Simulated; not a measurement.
# Tl4Pd2Ca2, PBE: a self-consistent calculation at fixed positions

Program: an electronic-structure code (development build), plane waves with its own PAW datasets. The cell is a known structure type with other elements put in, then strained and with its atoms displaced. It was generated, and needn't be a real material.

## Input

Lengths are in Å, energies in eV and positions fractional. Keys for the starting density, mixing and convergence are left out.

```yaml
crystal:
  lattice:
    - [4.271027, 0.086464, -0.111961]
    - [2.029665, -5.117548, 0.071848]
    - [0.202905, 0.189235, -7.742745]
  atoms:
    - { symbol: Tl, position: [0.151594, 0.701816, 0.449247] }
    - { symbol: Tl, position: [0.854415, 0.307169, 0.943792] }
    - { symbol: Tl, position: [0.864543, 0.300499, 0.546242] }
    - { symbol: Tl, position: [0.133991, 0.716296, 0.040743] }
    - { symbol: Pd, position: [0.26208, 0.440581, 0.752409] }
    - { symbol: Pd, position: [0.734736, 0.564045, 0.26168] }
    - { symbol: Ca, position: [0.445448, 0.151187, 0.255011] }
    - { symbol: Ca, position: [0.568749, 0.86391, 0.757902] }
kpoints:
  mp_grid: { grid: [5, 4, 3], shift: [0.5, 0.0, 0.5] }
magnetization:
  spin_polarized: false
scf:
  occupations: { method: fermi_dirac }
  lower_state_search: "off"
hamiltonian:
  pseudopotentials: { kind: paw }
  xc: pbe
basis:
  ecutwfc: 420
```

## Result

- Free energy: -63357.6463 eV per cell, -7919.7058 eV per atom (its zero depends on the PAW datasets)
- Energy extrapolated to zero smearing: -63357.6000 eV per cell
- Valence electrons: 108
- k-points at the start of the run: 31
- Spin: not polarised

Electrons near each atom are the smooth valence density's integral over a sphere (radii in Å: Tl 1.40, Pd 1.40, Ca 1.40). The spheres may overlap, only waves up to 11 Å⁻¹ are summed, and the values aren't ionic charges.

| Atom | Electrons |
|---|---|
| Tl 1 | 11.52 |
| Tl 2 | 11.53 |
| Tl 3 | 11.53 |
| Tl 4 | 11.51 |
| Pd 5 | 17.58 |
| Pd 6 | 17.53 |
| Ca 7 | 8.50 |
| Ca 8 | 8.51 |

Long-wave Fourier components of the smooth valence density, as its integral over the cell times exp(-iG·r), in electrons:

| h k l | d, Å | Re | Im |
|---|---|---|---|
| 0 0 1 | 7.728 | -0.84 | 0.80 |
| 0 1 0 | 5.153 | -30.9 | 0.42 |
| 0 1 -1 | 4.385 | -9.10 | 0.89 |
| 0 1 1 | 4.196 | 11.5 | 0.36 |
| 1 0 0 | 3.995 | 7.31 | 0.40 |
| 1 1 0 | 3.887 | -0.38 | 0.19 |
| 0 0 2 | 3.864 | -12.4 | 5.32 |
| 1 0 1 | 3.649 | 14.2 | 0.55 |
| 1 1 1 | 3.513 | -10.5 | 0.72 |
| 1 0 -1 | 3.457 | -13.4 | -1.21 |
| 1 1 -1 | 3.434 | 10.8 | 1.83 |
| 0 1 -2 | 3.165 | 9.02 | 3.26 |
| 0 1 2 | 3.023 | 7.43 | -1.42 |
| 1 0 2 | 2.874 | 24.2 | -1.43 |

This state isn't known to be the ground state.
